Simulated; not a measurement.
# S4GeHgCu2, PBE: a self-consistent calculation at fixed positions

Program: an electronic-structure code (development build), plane waves with its own PAW datasets. The cell matches entry 1532032 of the Crystallography Open Database, at 0.982 times its volume per atom.

## Input

Lengths are in Å, energies in eV and positions fractional. Keys for the starting density, mixing and convergence are left out.

```yaml
crystal:
  lattice:
    - [0.0, 5.454198, 0.0]
    - [5.454198, 0.0, 0.0]
    - [2.727099, 2.727099, -5.239351]
  atoms:
    - { symbol: S, position: [0.4, 0.4, 0.7358] }
    - { symbol: S, position: [0.6, 0.1358, 0.2642] }
    - { symbol: S, position: [0.8642, 0.8642, 0.7358] }
    - { symbol: S, position: [0.1358, 0.6, 0.2642] }
    - { symbol: Ge, position: [0.5, 0.5, 0.0] }
    - { symbol: Hg, position: [0.0, 0.0, 0.0] }
    - { symbol: Cu, position: [0.75, 0.25, 0.5], spin: 1, spin_axis: [0.87089, -0.00363, 0.49147] }
    - { symbol: Cu, position: [0.25, 0.75, 0.5], spin: 1, spin_axis: [-0.721, 0.69122, 0.04875] }
kpoints:
  mp_grid: { grid: [4, 4, 4], shift: [0.0, 0.0, 0.0] }
magnetization:
  noncollinear: true
  spin_orbit: false
scf:
  occupations: { method: gaussian, width: 0.2002 }
hamiltonian:
  pseudopotentials: { kind: paw }
  xc: pbe
basis:
  ecutwfc: 420
```

## Result

- Free energy: -34969.2047 eV per cell, -4371.1506 eV per atom (its zero depends on the PAW datasets)
- Energy extrapolated to zero smearing: -34969.2018 eV per cell
- Valence electrons: 96
- k-points at the start of the run: 13
- Spin: spinor wavefunctions, with every site's spin moment under 0.01 μB

Electrons near each atom are the smooth valence density's integral over a sphere (radii in Å: S 1.32, Ge 1.40, Hg 1.40, Cu 1.40). The spheres may overlap, only waves up to 11 Å⁻¹ are summed, and the values aren't ionic charges.

| Atom | Electrons |
|---|---|
| S 1 | 5.48 |
| S 2 | 5.48 |
| S 3 | 5.48 |
| S 4 | 5.48 |
| Ge 5 | 13.31 |
| Hg 6 | 18.76 |
| Cu 7 | 18.84 |
| Cu 8 | 18.84 |

Long-wave Fourier components of the smooth valence density, as its integral over the cell times exp(-iG·r), in electrons:

| h k l | d, Å | Re | Im |
|---|---|---|---|
| 0 0 1 | 5.239 | -7.25 | 0.00 |
| 0 1 0 | 4.838 | 3.34 | 0.00 |
| 0 1 1 | 4.838 | 3.34 | 0.00 |
| 1 0 0 | 4.838 | 3.34 | 0.00 |
| 1 0 1 | 4.838 | 3.34 | 0.00 |
| 1 1 1 | 3.857 | -6.34 | 0.00 |
| 1 -1 0 | 3.857 | -6.34 | 0.00 |
| 1 1 0 | 3.106 | 52.2 | 10.9 |
| 1 1 2 | 3.106 | 52.2 | -10.9 |
| 1 -1 1 | 3.106 | 52.2 | 10.9 |
| 1 -1 -1 | 3.106 | 52.2 | -10.9 |
| 0 1 2 | 2.941 | 3.78 | 0.00 |
| 0 1 -1 | 2.941 | 3.78 | 0.00 |
| 1 0 2 | 2.941 | 3.78 | 0.00 |

This state isn't known to be the ground state.
